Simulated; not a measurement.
# Cu2, r2SCAN +U: a self-consistent calculation at fixed positions

Program: an electronic-structure code (development build), plane waves with its own PAW datasets. The system is an isolated atom, molecule or cluster in a periodic box.

## Input

Lengths are in Å, energies in eV and positions fractional. Keys for the starting density, mixing and convergence are left out.

```yaml
crystal:
  lattice:
    - [12.771023, 0.0, 0.0]
    - [0.0, 14.651258, 0.0]
    - [0.0, 0.0, 13.044125]
  atoms:
    - { symbol: Cu, position: [0.709844, 0.010538, 0.236877] }
    - { symbol: Cu, position: [0.771806, 0.80052, 0.120155] }
kpoints:
  mp_grid: { grid: [1, 1, 1], shift: [0.0, 0.0, 0.0] }
magnetization:
  spin_polarized: false
scf:
  occupations: { method: gaussian, width: 0.1158 }
  lower_state_search: "off"
hamiltonian:
  pseudopotentials: { kind: paw }
  xc: r2scan
  hubbard: { projectors: atomic, sites: [{ species: Cu, l: d, u_eff: 2.33 }] }
basis:
  ecutwfc: 500
```

## Result

- Free energy: -13255.0448 eV per cell, -6627.5224 eV per atom (its zero depends on the PAW datasets)
- Energy extrapolated to zero smearing: -13255.0448 eV per cell
- Valence electrons: 38
- k-points at the start of the run: 1
- Spin: not polarised

Electrons near each atom are the smooth valence density's integral over a sphere (radii in Å: Cu 1.40). The spheres may overlap, only waves up to 11 Å⁻¹ are summed, and the values aren't ionic charges.

| Atom | Electrons |
|---|---|
| Cu 1 | 17.89 |
| Cu 2 | 17.89 |

Eigenvalues of the Hubbard occupation matrices (for one spin):

- Cu 1 3d: 1.00 1.00 1.00 1.00 1.00
- Cu 2 3d: 1.00 1.00 1.00 1.00 1.00

Long-wave Fourier components of the smooth valence density, as its integral over the cell times exp(-iG·r), in electrons:

| h k l | d, Å | Re | Im |
|---|---|---|---|
| 0 1 0 | 14.651 | 24.6 | 16.6 |
| 0 0 1 | 13.044 | 15.1 | -31.4 |
| 1 0 0 | 12.771 | -2.11 | 36.6 |
| 0 1 1 | 9.742 | 16.6 | -9.71 |
| 0 1 -1 | 9.742 | -5.08 | 34.9 |
| 1 1 0 | 9.627 | -20.0 | 26.2 |
| 1 -1 0 | 9.627 | 12.4 | 20.9 |
| 1 0 1 | 9.126 | 31.6 | 17.5 |
| 1 0 -1 | 9.126 | -28.8 | 11.9 |
| 1 1 1 | 7.746 | 11.1 | 21.8 |
| 1 1 -1 | 7.746 | -35.3 | -7.23 |
| 1 -1 1 | 7.746 | 31.9 | -2.78 |
| 1 -1 -1 | 7.746 | -6.98 | 10.5 |
| 0 2 0 | 7.326 | 3.44 | 8.53 |

This state isn't known to be the ground state.
